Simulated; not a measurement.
# Au2I6Cs2, PBE: a self-consistent calculation at fixed positions

Program: an electronic-structure code (development build), plane waves with its own PAW datasets. The cell is strained, with displaced atoms. It was generated, and needn't be a real material.

## Input

Lengths are in Å, energies in eV and positions fractional. Keys for the starting density, mixing and convergence are left out.

```yaml
crystal:
  lattice:
    - [0.027771, 8.243432, -0.156704]
    - [7.895225, 0.027771, -0.133786]
    - [4.05914, 4.24997, -6.080204]
  atoms:
    - { symbol: Au, position: [0.009989, 0.996965, 0.998785] }
    - { symbol: Au, position: [0.461133, 0.484756, 0.020711] }
    - { symbol: I, position: [0.215724, 0.237458, 0.990913] }
    - { symbol: I, position: [0.237236, 0.78055, 0.986783] }
    - { symbol: I, position: [0.783975, 0.797925, 7.1e-05] }
    - { symbol: I, position: [0.769136, 0.213889, 0.013382] }
    - { symbol: I, position: [0.732139, 0.723733, 0.564486] }
    - { symbol: I, position: [0.254474, 0.263084, 0.452883] }
    - { symbol: Cs, position: [0.722334, 0.238061, 0.529762] }
    - { symbol: Cs, position: [0.252776, 0.723657, 0.524172] }
kpoints:
  mp_grid: { grid: [3, 3, 3], shift: [0.0, 0.0, 0.5] }
magnetization:
  spin_polarized: false
scf:
  occupations: { method: fermi_dirac }
  lower_state_search: "off"
hamiltonian:
  pseudopotentials: { kind: paw }
  xc: pbe
basis:
  ecutwfc: 420
```

## Result

- Free energy: -82723.5734 eV per cell, -8272.3573 eV per atom (its zero depends on the PAW datasets)
- Energy extrapolated to zero smearing: -82723.5720 eV per cell
- Valence electrons: 158
- k-points at the start of the run: 14
- Spin: not polarised

Electrons near each atom are the smooth valence density's integral over a sphere (radii in Å: Au 1.40, I 1.40, Cs 1.40). The spheres may overlap, only waves up to 11 Å⁻¹ are summed, and the values aren't ionic charges.

| Atom | Electrons |
|---|---|
| Au 1 | 18.19 |
| Au 2 | 17.82 |
| I 3 | 15.19 |
| I 4 | 15.18 |
| I 5 | 15.22 |
| I 6 | 15.13 |
| I 7 | 15.10 |
| I 8 | 15.15 |
| Cs 9 | 6.68 |
| Cs 10 | 6.68 |

Long-wave Fourier components of the smooth valence density, as the integral over the cell of the density times exp(-iG·r), in electrons:

| h k l | d, Å | Re | Im |
|---|---|---|---|
| 1 0 1 | 6.890 | 5.55 | -2.77 |
| 0 1 1 | 6.673 | 4.30 | 0.59 |
| 1 0 0 | 6.648 | 6.40 | -5.39 |
| 0 1 0 | 6.472 | 7.53 | -2.04 |
| 0 0 1 | 5.929 | 51.1 | 2.49 |
| 1 1 1 | 5.716 | 51.0 | 5.34 |
| 1 -1 0 | 5.682 | 50.0 | 5.88 |
| 1 1 2 | 4.223 | 19.2 | 1.05 |
| 2 0 1 | 4.119 | 15.1 | 4.30 |
| 1 -1 1 | 4.107 | 16.5 | 2.80 |
| 1 -1 -1 | 4.098 | 13.9 | 5.55 |
| 1 1 0 | 4.015 | 14.3 | 6.40 |
| 0 2 1 | 3.946 | 16.3 | 6.41 |
| 1 0 2 | 3.618 | 25.7 | -0.99 |

This state isn't known to be the ground state.
